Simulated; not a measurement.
# O6Ba2MoCr, a composed functional: a self-consistent calculation at fixed positions

Program: an electronic-structure code (development build), plane waves with its own PAW datasets. The cell is a known structure type with other elements put in, at an estimated volume. It was generated, and needn't be a real material.

## Input

Lengths are in Å, energies in eV and positions fractional. Keys for the starting density, mixing and convergence are left out.

```yaml
crystal:
  lattice:
    - [0.0, 4.05036518, 4.05036518]
    - [4.05036518, 0.0, 4.05036518]
    - [4.05036518, 4.05036518, 0.0]
  atoms:
    - { symbol: O, position: [0.7386, 0.2614, 0.2614] }
    - { symbol: O, position: [0.2614, 0.7386, 0.2614] }
    - { symbol: O, position: [0.2614, 0.7386, 0.7386] }
    - { symbol: O, position: [0.7386, 0.2614, 0.7386] }
    - { symbol: O, position: [0.2614, 0.2614, 0.7386] }
    - { symbol: O, position: [0.7386, 0.7386, 0.2614] }
    - { symbol: Ba, position: [0.25, 0.25, 0.25] }
    - { symbol: Ba, position: [0.75, 0.75, 0.75] }
    - { symbol: Mo, position: [0.5, 0.5, 0.5] }
    - { symbol: Cr, position: [0.0, 0.0, 0.0] }
kpoints:
  mp_grid: { grid: [4, 4, 4], shift: [0.0, 0.0, 0.0] }
magnetization:
  spin_polarized: false
scf:
  occupations: { method: fermi_dirac, width: 0.1248 }
  lower_state_search: "off"
hamiltonian:
  pseudopotentials: { kind: paw }
  xc: { exchange: r2scan, correlation: pbe }
basis:
  ecutwfc: 500
```

## Result

- Free energy: -23698.7374 eV per cell, -2369.8737 eV per atom (its zero depends on the PAW datasets)
- Energy extrapolated to zero smearing: -23698.5879 eV per cell
- Valence electrons: 84
- k-points at the start of the run: 8
- Spin: not polarised

Electrons near each atom are the smooth valence density's integral over a sphere (radii in Å: O 0.95, Ba 1.40, Mo 1.40, Cr 1.40). The spheres may overlap, only waves up to 11 Å⁻¹ are summed, and the values aren't ionic charges.

| Atom | Electrons |
|---|---|
| O 1 | 5.76 |
| O 2 | 5.76 |
| O 3 | 5.76 |
| O 4 | 5.76 |
| O 5 | 5.76 |
| O 6 | 5.76 |
| Ba 7 | 7.40 |
| Ba 8 | 7.40 |
| Mo 9 | 13.66 |
| Cr 10 | 13.33 |

Long-wave Fourier components of the smooth valence density, as its integral over the cell times exp(-iG·r), in electrons:

| h k l | d, Å | Re | Im |
|---|---|---|---|
| 0 0 1 | 4.677 | -1.25 | 0.00 |
| 0 1 0 | 4.677 | -1.25 | 0.00 |
| 1 0 0 | 4.677 | -1.25 | 0.00 |
| 1 1 1 | 4.677 | -1.25 | 0.00 |
| 0 1 1 | 4.050 | 20.3 | 0.00 |
| 1 0 1 | 4.050 | 20.3 | 0.00 |
| 1 1 0 | 4.050 | 20.3 | 0.00 |
| 0 1 -1 | 2.864 | 13.7 | 0.00 |
| 1 0 -1 | 2.864 | 13.7 | 0.00 |
| 1 1 2 | 2.864 | 13.7 | 0.00 |
| 1 -1 0 | 2.864 | 13.7 | 0.00 |
| 1 2 1 | 2.864 | 13.7 | 0.00 |
| 2 1 1 | 2.864 | 13.7 | 0.00 |
| 0 1 2 | 2.442 | 2.65 | 0.00 |

This state isn't known to be the ground state.
